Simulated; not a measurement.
# CrFe2P2O8, a composed functional: a self-consistent calculation at fixed positions

Program: an electronic-structure code (development build), plane waves with its own PAW datasets. The cell is a known structure type with other elements put in, at an estimated volume. It was generated, and needn't be a real material.

## Input

Lengths are in Å, energies in eV and positions fractional. Keys for the starting density, mixing and convergence are left out.

```yaml
crystal:
  lattice:
    - [4.49346783, 0.0, 0.0]
    - [1.7938097, 4.90818301, 0.0]
    - [0.40292479, 1.67014647, 6.05581459]
  atoms:
    - { symbol: Cr, position: [0.0, 0.0, 0.0] }
    - { symbol: Fe, position: [0.2932, 0.28014, 0.31066] }
    - { symbol: Fe, position: [0.7068, 0.71986, 0.68934] }
    - { symbol: P, position: [0.37203, 0.3199, 0.78682] }
    - { symbol: P, position: [0.62797, 0.6801, 0.21318] }
    - { symbol: O, position: [0.798, 0.3928, 0.3243] }
    - { symbol: O, position: [0.202, 0.6072, 0.6757] }
    - { symbol: O, position: [0.311, 0.6921, 0.1636] }
    - { symbol: O, position: [0.689, 0.3079, 0.8364] }
    - { symbol: O, position: [0.2297, 0.2256, 0.9932] }
    - { symbol: O, position: [0.7703, 0.7744, 0.0068] }
    - { symbol: O, position: [0.3801, 0.1346, 0.6523] }
    - { symbol: O, position: [0.6199, 0.8654, 0.3477] }
kpoints:
  mp_grid: { grid: [4, 4, 3], shift: [0.0, 0.0, 0.5] }
magnetization:
  spin_polarized: false
scf:
  occupations: { method: fermi_dirac }
  lower_state_search: "off"
hamiltonian:
  pseudopotentials: { kind: paw }
  xc: { exchange: r2scan, correlation: pbe }
basis:
  ecutwfc: 500
```

## Result

- Free energy: -18416.0368 eV per cell, -1416.6182 eV per atom (its zero depends on the PAW datasets)
- Energy extrapolated to zero smearing: -18415.9886 eV per cell
- Valence electrons: 104
- k-points at the start of the run: 26
- Spin: not polarised

Electrons near each atom are the smooth valence density's integral over a sphere (radii in Å: Cr 1.40, Fe 1.40, P 1.39, O 0.95). The spheres may overlap, only waves up to 11 Å⁻¹ are summed, and the values aren't ionic charges.

| Atom | Electrons |
|---|---|
| Cr 1 | 14.84 |
| Fe 2 | 15.37 |
| Fe 3 | 15.37 |
| P 4 | 12.05 |
| P 5 | 12.05 |
| O 6 | 6.07 |
| O 7 | 6.07 |
| O 8 | 6.15 |
| O 9 | 6.15 |
| O 10 | 6.18 |
| O 11 | 6.18 |
| O 12 | 6.09 |
| O 13 | 6.09 |

Long-wave Fourier components of the smooth valence density, as its integral over the cell times exp(-iG·r), in electrons:

| h k l | d, Å | Re | Im |
|---|---|---|---|
| 0 0 1 | 6.056 | 8.72 | 0.00 |
| 0 1 0 | 4.731 | 0.30 | 0.00 |
| 0 1 1 | 4.328 | 1.95 | 0.00 |
| 1 0 0 | 4.218 | -6.70 | 0.00 |
| 1 1 0 | 3.867 | -19.9 | 0.00 |
| 1 1 1 | 3.578 | 15.0 | 0.00 |
| 1 0 -1 | 3.515 | 26.6 | 0.00 |
| 1 0 1 | 3.410 | 1.43 | 0.00 |
| 0 1 -1 | 3.324 | 20.7 | 0.00 |
| 0 0 2 | 3.028 | -13.5 | 0.00 |
| 1 1 -1 | 3.013 | 18.2 | 0.00 |
| 0 1 2 | 2.928 | 41.0 | 0.00 |
| 1 -1 0 | 2.723 | 28.0 | 0.00 |
| 1 -1 -1 | 2.663 | 2.73 | 0.00 |

This state isn't known to be the ground state.
